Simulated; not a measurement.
# Bi2, PBE: a self-consistent calculation at fixed positions

Program: an electronic-structure code (development build), plane waves with its own PAW datasets. The system is an isolated atom, molecule or cluster in a periodic box.

## Input

Lengths are in Å, energies in eV and positions fractional. Keys for the starting density, mixing and convergence are left out.

```yaml
crystal:
  lattice:
    - [9.198291, 0.0, 0.0]
    - [0.0, 9.716992, 0.0]
    - [0.0, 0.0, 9.266012]
  atoms:
    - { symbol: Bi, position: [0.005655, 0.214922, 0.465459] }
    - { symbol: Bi, position: [0.293081, 0.181899, 0.750896] }
kpoints:
  mp_grid: { grid: [1, 1, 1], shift: [0.0, 0.0, 0.0] }
magnetization:
  spin_polarized: false
scf:
  occupations: { method: fermi_dirac }
  lower_state_search: "off"
hamiltonian:
  pseudopotentials: { kind: paw }
  xc: pbe
basis:
  ecutwfc: 420
```

## Result

- Free energy: -24788.1462 eV per cell, -12394.0731 eV per atom (its zero depends on the PAW datasets)
- Energy extrapolated to zero smearing: -24788.0268 eV per cell
- Valence electrons: 30
- k-points at the start of the run: 1
- Spin: not polarised

Electrons near each atom are the smooth valence density's integral over a sphere (radii in Å: Bi 1.40). The spheres may overlap, only waves up to 11 Å⁻¹ are summed, and the values aren't ionic charges.

| Atom | Electrons |
|---|---|
| Bi 1 | 12.61 |
| Bi 2 | 12.61 |

Long-wave Fourier components of the smooth valence density, as its integral over the cell times exp(-iG·r), in electrons:

| h k l | d, Å | Re | Im |
|---|---|---|---|
| 0 1 0 | 9.717 | 8.81 | -26.2 |
| 0 0 1 | 9.266 | -13.5 | 10.9 |
| 1 0 0 | 9.198 | 10.2 | -13.9 |
| 0 1 1 | 6.706 | 6.30 | 17.0 |
| 0 1 -1 | 6.706 | -11.8 | 7.51 |
| 1 1 0 | 6.680 | -10.4 | -14.7 |
| 1 -1 0 | 6.680 | 13.2 | 4.19 |
| 1 0 1 | 6.528 | -0.26 | -5.49 |
| 1 0 -1 | 6.528 | -24.6 | 6.52 |
| 1 1 1 | 5.419 | -2.68 | -0.76 |
| 1 1 -1 | 5.419 | -1.55 | 23.7 |
| 1 -1 1 | 5.419 | 7.04 | -2.74 |
| 1 -1 -1 | 5.419 | -13.0 | -19.8 |
| 0 2 0 | 4.859 | -17.7 | -13.4 |

This state isn't known to be the ground state.
